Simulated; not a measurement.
# Dy2N2, PBE: a self-consistent calculation at fixed positions

Program: an electronic-structure code (development build), plane waves with its own PAW datasets. The cell is strained, with displaced atoms. It was generated, and needn't be a real material.

## Input

Lengths are in Å, energies in eV and positions fractional. Keys for the starting density, mixing and convergence are left out.

```yaml
crystal:
  lattice:
    - [-2.291848, 5.134592, 2.563548]
    - [2.431628, 0.103298, 2.496731]
    - [2.455714, 2.609623, 0.079212]
  atoms:
    - { symbol: Dy, position: [0.99693, 0.952341, 0.002391] }
    - { symbol: Dy, position: [0.507489, 0.539775, 0.977775] }
    - { symbol: "N", position: [0.251155, 0.720073, 0.492814] }
    - { symbol: "N", position: [0.754223, 0.293861, 0.437466] }
kpoints:
  mp_grid: { grid: [3, 6, 6], shift: [0.5, 0.0, 0.0] }
magnetization:
  spin_polarized: false
scf:
  occupations: { method: fermi_dirac }
  lower_state_search: "off"
hamiltonian:
  pseudopotentials: { kind: paw }
  xc: pbe
basis:
  ecutwfc: 420
```

## Result

- Free energy: -21976.7397 eV per cell, -5494.1849 eV per atom (its zero depends on the PAW datasets)
- Energy extrapolated to zero smearing: -21976.0700 eV per cell
- Valence electrons: 50
- k-points at the start of the run: 56
- Spin: not polarised

Electrons near each atom are the smooth valence density's integral over a sphere (radii in Å: Dy 1.40, N 1.02). The spheres may overlap, only waves up to 11 Å⁻¹ are summed, and the values aren't ionic charges.

| Atom | Electrons |
|---|---|
| Dy 1 | 18.01 |
| Dy 2 | 17.98 |
| N 3 | 4.73 |
| N 4 | 4.79 |

Long-wave Fourier components of the smooth valence density, as its integral over the cell times exp(-iG·r), in electrons:

| h k l | d, Å | Re | Im |
|---|---|---|---|
| 1 0 0 | 5.697 | 0.11 | 1.13 |
| 1 0 1 | 3.048 | 1.22 | -0.91 |
| 0 1 1 | 2.980 | -0.03 | 5.00 |
| 1 1 1 | 2.958 | 17.5 | 0.69 |
| 0 1 0 | 2.953 | -1.79 | 6.86 |
| 2 0 0 | 2.849 | 17.6 | -0.45 |
| 0 0 1 | 2.838 | 17.8 | 0.07 |
| 1 -1 0 | 2.803 | 17.0 | -1.08 |
| 2 0 1 | 2.559 | 28.1 | 1.88 |
| 1 1 0 | 2.472 | 26.2 | -0.14 |
| 1 -1 -1 | 2.407 | 26.1 | -3.17 |
| 2 1 1 | 2.373 | -0.75 | 5.35 |
| 2 -1 0 | 2.228 | 0.82 | -4.04 |
| 1 0 -1 | 2.223 | -0.70 | 2.34 |

This state isn't known to be the ground state.
